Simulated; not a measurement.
# I4S4Ag4Hg4Au, r2SCAN: a self-consistent calculation at fixed positions

Program: an electronic-structure code (development build), plane waves with its own PAW datasets. The cell is a crystal's, with a point defect. It was generated, and needn't be a real material.

## Input

Lengths are in Å, energies in eV and positions fractional. Keys for the starting density, mixing and convergence are left out.

```yaml
crystal:
  lattice:
    - [7.11486, 0.019696, 0.021805]
    - [0.021525, 7.629164, 0.120118]
    - [0.026122, 0.131669, 8.550811]
  atoms:
    - { symbol: I, position: [0.998493, 0.377893, 0.655571] }
    - { symbol: I, position: [0.502169, 0.609439, 0.138255] }
    - { symbol: I, position: [0.498728, 0.119023, 0.34036] }
    - { symbol: I, position: [0.998593, 0.876509, 0.847401] }
    - { symbol: S, position: [0.992632, 0.361974, 0.146108] }
    - { symbol: S, position: [0.499359, 0.647669, 0.670749] }
    - { symbol: S, position: [0.499728, 0.127818, 0.845489] }
    - { symbol: S, position: [0.998095, 0.868643, 0.342215] }
    - { symbol: Ag, position: [0.901086, 0.157282, 0.411138] }
    - { symbol: Ag, position: [0.602906, 0.813848, 0.899199] }
    - { symbol: Ag, position: [0.405285, 0.331643, 0.5957] }
    - { symbol: Ag, position: [0.094897, 0.671163, 0.096189] }
    - { symbol: Hg, position: [0.243275, 0.240519, 0.011755] }
    - { symbol: Hg, position: [0.233013, 0.767966, 0.515214] }
    - { symbol: Hg, position: [0.752131, 0.274195, 0.998005] }
    - { symbol: Hg, position: [0.752454, 0.72405, 0.49555] }
    - { symbol: Au, position: [0.203786, 0.958895, 0.146921] }
kpoints:
  mp_grid: { grid: [3, 3, 2], shift: [0.5, 0.0, 0.5] }
magnetization:
  spin_polarized: false
scf:
  occupations: { method: gaussian, width: 0.0108 }
  lower_state_search: "off"
hamiltonian:
  pseudopotentials: { kind: paw }
  xc: r2scan
basis:
  ecutwfc: 500
```

## Result

- Free energy: -132626.5373 eV per cell, -7801.5610 eV per atom (its zero depends on the PAW datasets)
- Energy extrapolated to zero smearing: -132626.5370 eV per cell
- Valence electrons: 267
- k-points at the start of the run: 9
- Spin: not polarised

Electrons near each atom are the smooth valence density's integral over a sphere (radii in Å: I 1.40, S 1.32, Ag 1.40, Hg 1.40, Au 1.40). The spheres may overlap, only waves up to 11 Å⁻¹ are summed, and the values aren't ionic charges.

| Atom | Electrons |
|---|---|
| I 1 | 15.09 |
| I 2 | 15.13 |
| I 3 | 15.10 |
| I 4 | 15.12 |
| S 5 | 5.54 |
| S 6 | 5.37 |
| S 7 | 5.30 |
| S 8 | 5.62 |
| Ag 9 | 18.02 |
| Ag 10 | 18.10 |
| Ag 11 | 17.94 |
| Ag 12 | 18.23 |
| Hg 13 | 18.80 |
| Hg 14 | 18.59 |
| Hg 15 | 18.64 |
| Hg 16 | 18.61 |
| Au 17 | 18.20 |

Long-wave Fourier components of the smooth valence density, as its integral over the cell times exp(-iG·r), in electrons:

| h k l | d, Å | Re | Im |
|---|---|---|---|
| 0 0 1 | 8.548 | 12.7 | -11.9 |
| 0 1 0 | 7.626 | 13.8 | 5.68 |
| 1 0 0 | 7.115 | 8.35 | -14.7 |
| 0 1 1 | 5.781 | 4.55 | -16.8 |
| 0 1 -1 | 5.605 | 5.49 | 11.8 |
| 1 0 1 | 5.484 | -11.8 | -12.7 |
| 1 0 -1 | 5.452 | 13.2 | -6.09 |
| 1 1 0 | 5.216 | 9.85 | -2.30 |
| 1 -1 0 | 5.188 | 4.53 | -8.39 |
| 1 1 1 | 4.505 | -7.20 | -31.8 |
| 1 -1 -1 | 4.469 | 11.9 | -20.8 |
| 1 1 -1 | 4.403 | 7.48 | 8.99 |
| 1 -1 1 | 4.402 | -17.0 | 7.78 |
| 0 0 2 | 4.274 | 56.9 | -19.2 |

This state isn't known to be the ground state.
